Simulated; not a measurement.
# Eu2Si2K2S8, PBE: a self-consistent calculation at fixed positions

Program: an electronic-structure code (development build), plane waves with its own PAW datasets. The cell is strained, with displaced atoms. It was generated, and needn't be a real material.

## Input

Lengths are in Å, energies in eV and positions fractional. Keys for the starting density, mixing and convergence are left out.

```yaml
crystal:
  lattice:
    - [6.432651, 0.015013, 0.013355]
    - [0.015377, 6.592377, -0.000587]
    - [-2.608627, -0.006855, 8.131292]
  atoms:
    - { symbol: Eu, position: [0.27045, 0.209641, 0.454153] }
    - { symbol: Eu, position: [0.735478, 0.723637, 0.558372] }
    - { symbol: Si, position: [0.711593, 0.18819, 0.327704] }
    - { symbol: Si, position: [0.28905, 0.671781, 0.685225] }
    - { symbol: K, position: [0.205454, 0.161177, 0.924538] }
    - { symbol: K, position: [0.777424, 0.687994, 0.076227] }
    - { symbol: S, position: [0.476823, 0.926658, 0.705989] }
    - { symbol: S, position: [0.514223, 0.450358, 0.302257] }
    - { symbol: S, position: [0.517486, 0.452348, 0.73572] }
    - { symbol: S, position: [0.486061, 0.947187, 0.282179] }
    - { symbol: S, position: [0.898443, 0.181555, 0.161167] }
    - { symbol: S, position: [0.078302, 0.683164, 0.824256] }
    - { symbol: S, position: [0.071314, 0.636953, 0.425908] }
    - { symbol: S, position: [0.912504, 0.131234, 0.569403] }
kpoints:
  mp_grid: { grid: [3, 3, 3], shift: [0.0, 0.5, 0.5] }
magnetization:
  spin_polarized: false
scf:
  occupations: { method: fermi_dirac }
  lower_state_search: "off"
hamiltonian:
  pseudopotentials: { kind: paw }
  xc: pbe
basis:
  ecutwfc: 420
```

## Result

- Free energy: -29102.0907 eV per cell, -2078.7208 eV per atom (its zero depends on the PAW datasets)
- Energy extrapolated to zero smearing: -29101.2654 eV per cell
- Valence electrons: 108
- k-points at the start of the run: 14
- Spin: not polarised

Electrons near each atom are the smooth valence density's integral over a sphere (radii in Å: Eu 1.40, Si 1.40, K 1.40, S 1.32). The spheres may overlap, only waves up to 11 Å⁻¹ are summed, and the values aren't ionic charges.

| Atom | Electrons |
|---|---|
| Eu 1 | 14.68 |
| Eu 2 | 14.75 |
| Si 3 | 4.23 |
| Si 4 | 4.43 |
| K 5 | 7.82 |
| K 6 | 7.82 |
| S 7 | 5.55 |
| S 8 | 5.47 |
| S 9 | 5.53 |
| S 10 | 5.47 |
| S 11 | 5.41 |
| S 12 | 5.52 |
| S 13 | 5.37 |
| S 14 | 5.48 |

Long-wave Fourier components of the smooth valence density, as its integral over the cell times exp(-iG·r), in electrons:

| h k l | d, Å | Re | Im |
|---|---|---|---|
| 0 0 1 | 8.137 | -26.8 | 1.45 |
| 0 1 0 | 6.592 | 1.96 | 1.75 |
| 1 0 0 | 6.129 | -3.78 | 1.17 |
| 1 0 -1 | 5.817 | 1.92 | -0.10 |
| 0 1 -1 | 5.123 | 11.2 | 1.99 |
| 0 1 1 | 5.122 | -11.9 | -1.85 |
| 1 1 0 | 4.499 | -23.8 | -6.58 |
| 1 -1 0 | 4.479 | 24.9 | -6.20 |
| 1 1 -1 | 4.371 | 11.0 | -3.54 |
| 1 -1 -1 | 4.353 | -9.93 | -3.16 |
| 1 0 1 | 4.308 | 9.77 | 0.85 |
| 0 0 2 | 4.068 | 10.7 | -0.44 |
| 1 0 -2 | 3.994 | -13.1 | 0.28 |
| 1 1 1 | 3.611 | 10.9 | -2.13 |

This state isn't known to be the ground state.
